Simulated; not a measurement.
# Na4O4C4N4, PBE: a self-consistent calculation at fixed positions

Program: an electronic-structure code (development build), plane waves with its own PAW datasets. The cell is a slab in vacuum. It was generated, and needn't be a real material.

## Input

Lengths are in Å, energies in eV and positions fractional. Keys for the starting density, mixing and convergence are left out.

```yaml
crystal:
  lattice:
    - [5.561763, 0.0, 0.0]
    - [-2.455786, 5.704025, 0.0]
    - [0.0, 0.0, 21.85074845]
  atoms:
    - { symbol: Na, position: [0.513244, 0.751666, 0.3806855] }
    - { symbol: Na, position: [0.501913, 0.249105, 0.46514536] }
    - { symbol: Na, position: [0.493587, 0.761179, 0.53983449] }
    - { symbol: Na, position: [0.508075, 0.231289, 0.61981695] }
    - { symbol: O, position: [0.724669, 0.138406, 0.37706871] }
    - { symbol: O, position: [0.756643, 0.660586, 0.45641818] }
    - { symbol: O, position: [0.742449, 0.138645, 0.53968332] }
    - { symbol: O, position: [0.7488, 0.644119, 0.61672924] }
    - { symbol: C, position: [0.98535, 0.24322, 0.37792245] }
    - { symbol: C, position: [0.99449, 0.75538, 0.46029692] }
    - { symbol: C, position: [0.97701, 0.252877, 0.54439863] }
    - { symbol: C, position: [0.977804, 0.742458, 0.62293129] }
    - { symbol: "N", position: [0.237395, 0.317897, 0.37742086] }
    - { symbol: "N", position: [0.242394, 0.830072, 0.45922417] }
    - { symbol: "N", position: [0.25686, 0.335315, 0.54247901] }
    - { symbol: "N", position: [0.205992, 0.824795, 0.62268393] }
kpoints:
  mp_grid: { grid: [4, 3, 1], shift: [0.5, 0.0, 0.0] }
magnetization:
  spin_polarized: false
scf:
  occupations: { method: fermi_dirac }
hamiltonian:
  pseudopotentials: { kind: paw }
  xc: pbe
basis:
  ecutwfc: 420
efield:
  axis: 3
  dipole_correction: true
```

## Result

- Free energy: -10756.3470 eV per cell, -672.2717 eV per atom (its zero depends on the PAW datasets)
- Energy extrapolated to zero smearing: -10756.3470 eV per cell
- Valence electrons: 96
- k-points at the start of the run: 6
- Spin: not polarised

Electrons near each atom are the smooth valence density's integral over a sphere (radii in Å: Na 1.40, O 0.95, C 1.06, N 1.02). The spheres may overlap, only waves up to 11 Å⁻¹ are summed, and the values aren't ionic charges.

| Atom | Electrons |
|---|---|
| Na 1 | 8.31 |
| Na 2 | 8.35 |
| Na 3 | 8.38 |
| Na 4 | 8.28 |
| O 5 | 5.79 |
| O 6 | 5.99 |
| O 7 | 5.98 |
| O 8 | 6.06 |
| C 9 | 4.70 |
| C 10 | 5.23 |
| C 11 | 4.79 |
| C 12 | 5.81 |
| N 13 | 5.04 |
| N 14 | 5.15 |
| N 15 | 4.82 |
| N 16 | 5.39 |

Long-wave Fourier components of the smooth valence density, as the integral over the cell of the density times exp(-iG·r), in electrons:

| h k l | d, Å | Re | Im |
|---|---|---|---|
| 0 0 1 | 21.851 | -80.7 | 0.14 |
| 0 0 2 | 10.925 | 43.2 | -0.48 |
| 0 0 3 | 7.284 | -3.47 | 0.96 |
| 0 1 0 | 5.704 | 2.49 | 0.70 |
| 0 1 1 | 5.519 | -5.37 | -1.79 |
| 0 1 -1 | 5.519 | 1.36 | 0.36 |
| 0 0 4 | 5.463 | -19.7 | -1.23 |
| 1 0 0 | 5.108 | -18.3 | 5.60 |
| 0 1 2 | 5.056 | 4.12 | 1.97 |
| 0 1 -2 | 5.056 | -2.36 | -0.69 |
| 1 0 1 | 4.974 | 16.2 | -3.91 |
| 1 0 -1 | 4.974 | 15.5 | -5.45 |
| 1 -1 0 | 4.885 | -1.33 | -1.42 |
| 1 -1 1 | 4.767 | 15.5 | 0.70 |

This state isn't known to be the ground state.
